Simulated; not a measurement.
# Ba2, PBEsol: a self-consistent calculation at fixed positions

Program: an electronic-structure code (development build), plane waves with its own PAW datasets. The system is an isolated atom, molecule or cluster in a periodic box.

## Input

Lengths are in Å, energies in eV and positions fractional. Keys for the starting density, mixing and convergence are left out.

```yaml
crystal:
  lattice:
    - [12.549896, 0.0, 0.0]
    - [0.0, 10.28847, 0.0]
    - [0.0, 0.0, 13.173622]
  atoms:
    - { symbol: Ba, position: [0.403572756, 0.504291312, 0.595038483], spin: 0.5 }
    - { symbol: Ba, position: [0.596427244, 0.495708688, 0.404961517], spin: 0.5 }
kpoints:
  mp_grid: { grid: [1, 1, 1], shift: [0.0, 0.0, 0.0] }
magnetization:
  spin_polarized: true
scf:
  occupations: { method: fermi_dirac }
hamiltonian:
  pseudopotentials: { kind: paw }
  xc: pbesol
basis:
  ecutwfc: 420
total_charge: 1
```

## Result

- Free energy: -11719.3446 eV per cell, -5859.6723 eV per atom (its zero depends on the PAW datasets)
- Energy extrapolated to zero smearing: -11719.2881 eV per cell
- Valence electrons: 19
- k-points at the start of the run: 1
- Spin: collinear
- Total spin moment of the cell: about 2.6 μB

Electrons near each atom are the smooth valence density's integral over a sphere (radii in Å: Ba 1.40). The spheres may overlap, only waves up to 11 Å⁻¹ are summed, and the values aren't ionic charges. The spin moments are the program's own, from other spheres that don't overlap.

| Atom | Electrons | Spin moment, μB |
|---|---|---|
| Ba 1 | 7.37 | 0.45 |
| Ba 2 | 7.37 | 0.45 |

Long-wave Fourier components of the smooth valence density, as its integral over the cell times exp(-iG·r), in electrons:

| h k l | d, Å | Re | Im |
|---|---|---|---|
| 0 0 1 | 13.174 | -15.0 | 0.00 |
| 1 0 0 | 12.550 | -14.8 | 0.00 |
| 0 1 0 | 10.289 | -17.2 | 0.00 |
| 1 0 1 | 9.087 | 16.8 | 0.00 |
| 1 0 -1 | 9.087 | 6.63 | 0.00 |
| 0 1 1 | 8.109 | 13.3 | 0.00 |
| 0 1 -1 | 8.109 | 13.8 | 0.00 |
| 1 1 0 | 7.957 | 13.6 | 0.00 |
| 1 -1 0 | 7.957 | 13.2 | 0.00 |
| 1 1 1 | 6.811 | -15.3 | 0.00 |
| 1 1 -1 | 6.811 | -6.26 | 0.00 |
| 1 -1 1 | 6.811 | -15.3 | 0.00 |
| 1 -1 -1 | 6.811 | -5.54 | 0.00 |
| 0 0 2 | 6.587 | 5.92 | 0.00 |

This state isn't known to be the ground state.
